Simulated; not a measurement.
# AlNd, a composed functional: a self-consistent calculation at fixed positions

Program: an electronic-structure code (development build), plane waves with its own PAW datasets. The cell is strained, with displaced atoms. It was generated, and needn't be a real material.

## Input

Lengths are in Å, energies in eV and positions fractional. Keys for the starting density, mixing and convergence are left out.

```yaml
crystal:
  lattice:
    - [3.768615, -0.003113, 0.06475]
    - [-0.003113, 3.826311, 0.013112]
    - [0.06475, 0.013112, 3.908859]
  atoms:
    - { symbol: Al, position: [0.924678, 0.060838, 0.991578] }
    - { symbol: Nd, position: [0.563545, 0.492089, 0.494646] }
kpoints:
  mp_grid: { grid: [5, 5, 5], shift: [0.0, 0.0, 0.5] }
magnetization:
  spin_polarized: false
scf:
  occupations: { method: fermi_dirac, width: 0.0458 }
  lower_state_search: standard
hamiltonian:
  pseudopotentials: { kind: paw }
  xc: { exchange: r2scan, correlation: pbe }
basis:
  ecutwfc: 500
```

## Result

- Free energy: -7881.6990 eV per cell, -3940.8495 eV per atom (its zero depends on the PAW datasets)
- Energy extrapolated to zero smearing: -7881.6360 eV per cell
- Valence electrons: 17
- k-points at the start of the run: 63
- Spin: not polarised

Electrons near each atom are the smooth valence density's integral over a sphere (radii in Å: Al 1.40, Nd 1.40). The spheres may overlap, only waves up to 11 Å⁻¹ are summed, and the values aren't ionic charges.

| Atom | Electrons |
|---|---|
| Al 1 | 1.94 |
| Nd 2 | 11.52 |

Long-wave Fourier components of the smooth valence density, as its integral over the cell times exp(-iG·r), in electrons:

| h k l | d, Å | Re | Im |
|---|---|---|---|
| 0 0 1 | 3.907 | -7.38 | -0.23 |
| 0 1 0 | 3.826 | -7.36 | -0.90 |
| 1 0 0 | 3.767 | -6.67 | 3.84 |
| 1 0 1 | 2.759 | 5.63 | -1.91 |
| 0 1 1 | 2.743 | 5.89 | 0.36 |
| 0 1 -1 | 2.724 | 5.84 | -0.01 |
| 1 -1 0 | 2.687 | 5.16 | -2.24 |
| 1 1 0 | 2.682 | 5.48 | -1.89 |
| 1 0 -1 | 2.667 | 5.17 | -2.22 |
| 1 1 1 | 2.241 | -4.13 | 1.27 |
| 1 -1 1 | 2.234 | -3.99 | 1.59 |
| 1 -1 -1 | 2.194 | -3.76 | 1.76 |
| 1 1 -1 | 2.182 | -3.88 | 1.50 |
| 0 0 2 | 1.954 | 2.86 | 0.19 |

This state isn't known to be the ground state.
